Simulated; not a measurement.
# Ba2CaOsO6, LDA +U: a self-consistent calculation at fixed positions

Program: an electronic-structure code (development build), plane waves with its own PAW datasets. The cell is a slab in vacuum. It was generated, and needn't be a real material.

## Input

Lengths are in Å, energies in eV and positions fractional. Keys for the starting density, mixing and convergence are left out.

```yaml
crystal:
  lattice:
    - [5.751816, 0.0, 0.0]
    - [0.006963, 5.812539, 0.0]
    - [0.0, 0.0, 15.377397]
  atoms:
    - { symbol: Ba, position: [0.397383, 0.879232, 0.205138] }
    - { symbol: Ba, position: [0.885378, 0.384963, 0.186394] }
    - { symbol: Ca, position: [0.388601, 0.407814, 0.058967] }
    - { symbol: Os, position: [0.893699, 0.904888, 0.052785] }
    - { symbol: O, position: [0.124382, 0.096296, 0.065264] }
    - { symbol: O, position: [0.90957, 0.8579, 0.195469] }
    - { symbol: O, position: [0.658916, 0.633842, 0.058712] }
    - { symbol: O, position: [0.363192, 0.379946, 0.213702] }
    - { symbol: O, position: [0.121462, 0.619213, 0.061584] }
    - { symbol: O, position: [0.673552, 0.116017, 0.061825] }
kpoints:
  mp_grid: { grid: [3, 3, 1], shift: [0.0, 0.5, 0.0] }
magnetization:
  spin_polarized: true
scf:
  occupations: { method: fermi_dirac, width: 0.0251 }
hamiltonian:
  pseudopotentials: { kind: paw }
  xc: lda
  hubbard:
    projectors: all-electron-ortho-atomic
    sites: [{ species: Os, l: d, u: 2.04, j: 0.75 }]
basis:
  ecutwfc: 420
```

## Result

- Free energy: -27781.7954 eV per cell, -2778.1795 eV per atom (its zero depends on the PAW datasets)
- Energy extrapolated to zero smearing: -27781.7952 eV per cell
- Valence electrons: 82
- k-points at the start of the run: 5
- Spin: collinear
- Total spin moment of the cell: about 2.0 μB

Electrons near each atom are the smooth valence density's integral over a sphere (radii in Å: Ba 1.40, Ca 1.40, Os 1.40, O 0.95). The spheres may overlap, only waves up to 11 Å⁻¹ are summed, and the values aren't ionic charges. The spin moments are the program's own, from other spheres that don't overlap.

| Atom | Electrons | Spin moment, μB |
|---|---|---|
| Ba 1 | 7.31 | 0.00 |
| Ba 2 | 7.37 | 0.01 |
| Ca 3 | 9.06 | 0.00 |
| Os 4 | 15.56 | 0.57 |
| O 5 | 5.74 | 0.14 |
| O 6 | 5.46 | 0.04 |
| O 7 | 5.60 | 0.14 |
| O 8 | 5.48 | 0.06 |
| O 9 | 5.61 | 0.15 |
| O 10 | 5.72 | 0.13 |

Eigenvalues of the Hubbard occupation matrices (spin up; spin down):

- Os 4 5d: 0.48 0.49 0.52 0.96 0.99; 0.44 0.45 0.49 0.49 0.50

Long-wave Fourier components of the smooth valence density, as its integral over the cell times exp(-iG·r), in electrons:

| h k l | d, Å | Re | Im |
|---|---|---|---|
| 0 0 1 | 15.377 | 55.6 | -47.0 |
| 0 0 2 | 7.689 | 11.9 | -47.9 |
| 0 1 0 | 5.812 | 3.84 | 4.76 |
| 1 0 0 | 5.752 | 7.17 | 3.79 |
| 0 1 1 | 5.437 | 5.67 | 3.52 |
| 0 1 -1 | 5.437 | 2.51 | 4.87 |
| 1 0 1 | 5.387 | 7.27 | 2.82 |
| 1 0 -1 | 5.387 | 7.25 | 7.57 |
| 0 0 3 | 5.126 | -0.49 | -23.9 |
| 0 1 2 | 4.637 | 6.33 | 0.76 |
| 0 1 -2 | 4.637 | 1.63 | 5.08 |
| 1 0 2 | 4.606 | 8.58 | -0.06 |
| 1 0 -2 | 4.606 | 2.03 | 11.4 |
| 1 1 0 | 4.091 | 4.66 | 17.6 |

This state isn't known to be the ground state.
